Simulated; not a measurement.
# Sm2O2, r2SCAN +U: a self-consistent calculation at fixed positions

Program: an electronic-structure code (development build), plane waves with its own PAW datasets. The cell is a known structure type with other elements put in, at an estimated volume. It was generated, and needn't be a real material.

## Input

Lengths are in Å, energies in eV and positions fractional. Keys for the starting density, mixing and convergence are left out.

```yaml
crystal:
  lattice:
    - [5.26044635, 2.63022318, 2.63022318]
    - [2.63022318, 5.26044635, 2.63022318]
    - [2.63022318, 2.63022318, 5.26044635]
  symmetry: { detect: false, time_reversal: true }
  atoms:
    - { symbol: Sm, position: [0.0, 0.0, 0.0], spin: 6.0 }
    - { symbol: Sm, position: [0.5, 0.5, 0.5], spin: 6.0 }
    - { symbol: O, position: [0.25, 0.25, 0.25] }
    - { symbol: O, position: [0.75, 0.75, 0.75] }
kpoints:
  mp_grid: { grid: [6, 6, 6], shift: [0.5, 0.5, 0.5] }
magnetization:
  spin_polarized: true
scf:
  occupations: { method: fermi_dirac }
hamiltonian:
  pseudopotentials: { kind: paw }
  xc: r2scan
  hubbard:
    projectors: all-electron-ortho-atomic
    sites: [{ species: Sm, l: f, u_eff: 3.91 }]
basis:
  ecutwfc: 500
```

## Result

- Free energy: -17659.5107 eV per cell, -4414.8777 eV per atom (its zero depends on the PAW datasets)
- Energy extrapolated to zero smearing: -17659.4952 eV per cell
- Valence electrons: 44
- k-points at the start of the run: 108
- Spin: collinear
- Total spin moment of the cell: about 12.0 μB

Electrons near each atom are the smooth valence density's integral over a sphere (radii in Å: Sm 1.40, O 0.95). The spheres may overlap, only waves up to 11 Å⁻¹ are summed, and the values aren't ionic charges. The spin moments are the program's own, from other spheres that don't overlap.

| Atom | Electrons | Spin moment, μB |
|---|---|---|
| Sm 1 | 13.83 | 5.78 |
| Sm 2 | 13.83 | 5.78 |
| O 3 | 5.62 | -0.09 |
| O 4 | 5.62 | -0.09 |

Long-wave Fourier components of the smooth valence density, as its integral over the cell times exp(-iG·r), in electrons:

| h k l | d, Å | Re | Im |
|---|---|---|---|
| 2 2 2 | 3.037 | 8.73 | 0.00 |
| 0 1 1 | 3.037 | 8.73 | 0.00 |
| 1 0 1 | 3.037 | 8.72 | 0.00 |
| 1 1 0 | 3.037 | 8.72 | 0.00 |
| 1 2 1 | 2.630 | 23.9 | 0.00 |
| 2 1 1 | 2.630 | 23.9 | 0.00 |
| 1 1 2 | 2.630 | 23.9 | 0.00 |
| 3 3 2 | 1.860 | 14.5 | 0.00 |
| 2 3 3 | 1.860 | 14.5 | 0.00 |
| 3 2 3 | 1.860 | 14.5 | 0.00 |
| 1 -1 0 | 1.860 | 14.5 | 0.00 |
| 0 1 -1 | 1.860 | 14.5 | 0.00 |
| 1 0 -1 | 1.860 | 14.5 | 0.00 |
| 0 2 1 | 1.778 | 0.03 | 0.00 |

This state isn't known to be the ground state. An open f shell has many self-consistent states, and a run often ends in a higher one.
